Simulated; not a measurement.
# Rh2V6, a composed functional: a self-consistent calculation at fixed positions

Program: an electronic-structure code (development build), plane waves with its own PAW datasets. The cell is a known structure type with other elements put in, at an estimated volume. It was generated, and needn't be a real material.

## Input

Lengths are in Å, energies in eV and positions fractional. Keys for the starting density, mixing and convergence are left out.

```yaml
crystal:
  lattice:
    - [4.826537, 0.0, 0.0]
    - [0.0, 4.826537, 0.0]
    - [0.0, 0.0, 4.826537]
  atoms:
    - { symbol: Rh, position: [0.0, 0.0, 0.0] }
    - { symbol: Rh, position: [0.5, 0.5, 0.5] }
    - { symbol: V, position: [0.25, 0.0, 0.5] }
    - { symbol: V, position: [0.5, 0.75, 0.0] }
    - { symbol: V, position: [0.75, 0.0, 0.5] }
    - { symbol: V, position: [0.5, 0.25, 0.0] }
    - { symbol: V, position: [0.0, 0.5, 0.75] }
    - { symbol: V, position: [0.0, 0.5, 0.25] }
kpoints:
  mp_grid: { grid: [4, 4, 4], shift: [0.5, 0.5, 0.5] }
magnetization:
  spin_polarized: false
scf:
  occupations: { method: fermi_dirac }
  lower_state_search: "off"
hamiltonian:
  pseudopotentials: { kind: paw }
  xc: { exchange: r2scan, correlation: pbesol }
basis:
  ecutwfc: 500
```

## Result

- Free energy: -30372.3505 eV per cell, -3796.5438 eV per atom (its zero depends on the PAW datasets)
- Energy extrapolated to zero smearing: -30372.2429 eV per cell
- Valence electrons: 112
- k-points at the start of the run: 4
- Spin: not polarised

Electrons near each atom are the smooth valence density's integral over a sphere (radii in Å: Rh 1.40, V 1.40). The spheres may overlap, only waves up to 11 Å⁻¹ are summed, and the values aren't ionic charges.

| Atom | Electrons |
|---|---|
| Rh 1 | 16.53 |
| Rh 2 | 16.53 |
| V 3 | 12.38 |
| V 4 | 12.38 |
| V 5 | 12.38 |
| V 6 | 12.38 |
| V 7 | 12.38 |
| V 8 | 12.38 |

Long-wave Fourier components of the smooth valence density, as its integral over the cell times exp(-iG·r), in electrons:

| h k l | d, Å | Re | Im |
|---|---|---|---|
| 0 1 1 | 3.413 | 5.40 | 0.00 |
| 0 1 -1 | 3.413 | 5.40 | 0.00 |
| 1 0 1 | 3.413 | 5.40 | 0.00 |
| 1 0 -1 | 3.413 | 5.40 | 0.00 |
| 1 1 0 | 3.413 | 5.40 | 0.00 |
| 1 -1 0 | 3.413 | 5.40 | 0.00 |
| 0 0 2 | 2.413 | 31.2 | 0.00 |
| 0 2 0 | 2.413 | 31.2 | 0.00 |
| 2 0 0 | 2.413 | 31.2 | 0.00 |
| 0 1 2 | 2.159 | 24.5 | 0.00 |
| 0 1 -2 | 2.159 | 24.5 | 0.00 |
| 0 2 1 | 2.159 | -24.5 | 0.00 |
| 0 2 -1 | 2.159 | -24.5 | 0.00 |
| 1 0 2 | 2.159 | -24.5 | 0.00 |

This state isn't known to be the ground state.
